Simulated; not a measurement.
# Pd5Al5, r2SCAN: a self-consistent calculation at fixed positions

Program: an electronic-structure code (development build), plane waves with its own PAW datasets. The cell is a known structure type with other elements put in, at an estimated volume. It was generated, and needn't be a real material.

## Input

Lengths are in Å, energies in eV and positions fractional. Keys for the starting density, mixing and convergence are left out.

```yaml
crystal:
  lattice:
    - [0.0, 4.226982, 0.0]
    - [5.091676, -2.113491, 3.559212]
    - [5.091181, 2.113491, -3.559212]
  atoms:
    - { symbol: Pd, position: [0.0, 0.0, 0.0] }
    - { symbol: Pd, position: [0.016, 0.272, 0.24] }
    - { symbol: Pd, position: [0.984, 0.728, 0.76] }
    - { symbol: Pd, position: [0.337, 0.446, 0.772] }
    - { symbol: Pd, position: [0.663, 0.554, 0.228] }
    - { symbol: Al, position: [0.0, 0.5, 0.5] }
    - { symbol: Al, position: [0.698, 0.853, 0.457] }
    - { symbol: Al, position: [0.302, 0.147, 0.543] }
    - { symbol: Al, position: [0.395, 0.777, 0.987] }
    - { symbol: Al, position: [0.605, 0.223, 0.013] }
kpoints:
  mp_grid: { grid: [5, 3, 3], shift: [0.0, 0.0, 0.0] }
magnetization:
  spin_polarized: false
scf:
  occupations: { method: fermi_dirac }
  lower_state_search: "off"
hamiltonian:
  pseudopotentials: { kind: paw }
  xc: r2scan
basis:
  ecutwfc: 500
```

## Result

- Free energy: -37638.1122 eV per cell, -3763.8112 eV per atom (its zero depends on the PAW datasets)
- Energy extrapolated to zero smearing: -37638.0750 eV per cell
- Valence electrons: 105
- k-points at the start of the run: 23
- Spin: not polarised

Electrons near each atom are the smooth valence density's integral over a sphere (radii in Å: Pd 1.40, Al 1.40). The spheres may overlap, only waves up to 11 Å⁻¹ are summed, and the values aren't ionic charges.

| Atom | Electrons |
|---|---|
| Pd 1 | 17.73 |
| Pd 2 | 17.65 |
| Pd 3 | 17.65 |
| Pd 4 | 17.58 |
| Pd 5 | 17.58 |
| Al 6 | 2.29 |
| Al 7 | 2.14 |
| Al 8 | 2.14 |
| Al 9 | 2.25 |
| Al 10 | 2.25 |

Long-wave Fourier components of the smooth valence density, as its integral over the cell times exp(-iG·r), in electrons:

| h k l | d, Å | Re | Im |
|---|---|---|---|
| 0 1 0 | 5.834 | -17.4 | 0.00 |
| 0 0 1 | 5.834 | 20.5 | 0.00 |
| 0 1 1 | 5.091 | -8.37 | 0.00 |
| 1 0 1 | 3.904 | 32.7 | 0.00 |
| 1 -1 0 | 3.904 | 32.7 | 0.00 |
| 1 0 0 | 3.635 | 24.8 | 0.00 |
| 1 -1 1 | 3.635 | 24.8 | 0.00 |
| 0 1 -1 | 3.559 | 26.8 | 0.00 |
| 0 2 1 | 3.064 | 3.64 | 0.00 |
| 0 1 2 | 3.064 | 35.6 | 0.00 |
| 1 1 1 | 2.958 | -31.1 | 0.00 |
| 1 -2 0 | 2.958 | -31.1 | 0.00 |
| 1 -1 -1 | 2.958 | 4.47 | 0.00 |
| 1 0 2 | 2.958 | 4.48 | 0.00 |

This state isn't known to be the ground state.
